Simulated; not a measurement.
# CuF4, r2SCAN with spin-orbit coupling: a self-consistent calculation at fixed positions

Program: an electronic-structure code (development build), plane waves with its own PAW datasets. The cell is a known structure type with other elements put in, at an estimated volume. It was generated, and needn't be a real material.

## Input

Lengths are in Å, energies in eV and positions fractional. Keys for the starting density, mixing and convergence are left out.

```yaml
crystal:
  lattice:
    - [0.0, 3.999405, 0.0]
    - [3.999405, 0.0, 0.0]
    - [1.999703, 1.999703, -3.979788]
  atoms:
    - { symbol: Cu, position: [0.0, 0.0, 0.0], spin: 1, spin_axis: [0.61284, 0.41178, 0.67444] }
    - { symbol: F, position: [0.5, 0.0, 0.0] }
    - { symbol: F, position: [0.0, 0.5, 0.0] }
    - { symbol: F, position: [0.2277, 0.2277, 0.5446] }
    - { symbol: F, position: [0.7723, 0.7723, 0.4554] }
kpoints:
  mp_grid: { grid: [5, 5, 5], shift: [0.0, 0.0, 0.5] }
magnetization:
  noncollinear: true
  spin_orbit: true
scf:
  occupations: { method: cold, width: 0.0191 }
hamiltonian:
  pseudopotentials: { kind: paw_fr }
  xc: r2scan
basis:
  ecutwfc: 500
```

## Result

- Free energy: -9862.0127 eV per cell, -1972.4025 eV per atom (its zero depends on the PAW datasets)
- Energy extrapolated to zero smearing: -9862.0127 eV per cell
- Valence electrons: 47
- k-points at the start of the run: 63
- Spin: spinor wavefunctions
- Total spin moment of the cell: about (0.5, 0.3, 0.5) μB

Electrons near each atom are the smooth valence density's integral over a sphere (radii in Å: Cu 1.40, F 0.96). The spheres may overlap, only waves up to 11 Å⁻¹ are summed, and the values aren't ionic charges. The spin moments are the program's own, under a smooth weight round each atom that overlaps its neighbours', so an atom can show some of a neighbour's spin and they needn't add up to the total.

| Atom | Electrons | Spin moment (x, y, z), μB |
|---|---|---|
| Cu 1 | 19.11 | 0.15, 0.10, 0.17 |
| F 2 | 6.62 | 0.06, 0.04, 0.06 |
| F 3 | 6.61 | 0.06, 0.04, 0.06 |
| F 4 | 6.54 | 0.12, 0.08, 0.13 |
| F 5 | 6.54 | 0.12, 0.08, 0.13 |

Long-wave Fourier components of the smooth valence density, as its integral over the cell times exp(-iG·r), in electrons:

| h k l | d, Å | Re | Im |
|---|---|---|---|
| 0 0 1 | 3.980 | 16.1 | 0.00 |
| 0 1 1 | 3.574 | 16.7 | 0.00 |
| 1 0 1 | 3.574 | 16.7 | 0.00 |
| 0 1 0 | 3.574 | 16.7 | 0.00 |
| 1 0 0 | 3.574 | 16.7 | 0.00 |
| 1 -1 0 | 2.828 | 13.7 | 0.00 |
| 1 1 1 | 2.828 | 13.7 | 0.00 |
| 1 1 2 | 2.305 | -5.27 | 0.00 |
| 1 -1 1 | 2.305 | -5.23 | 0.00 |
| 1 -1 -1 | 2.305 | -5.23 | 0.00 |
| 1 1 0 | 2.305 | -5.27 | 0.00 |
| 0 1 2 | 2.211 | 8.45 | 0.00 |
| 1 0 2 | 2.211 | 8.45 | 0.00 |
| 0 1 -1 | 2.211 | 8.45 | 0.00 |

This state isn't known to be the ground state.
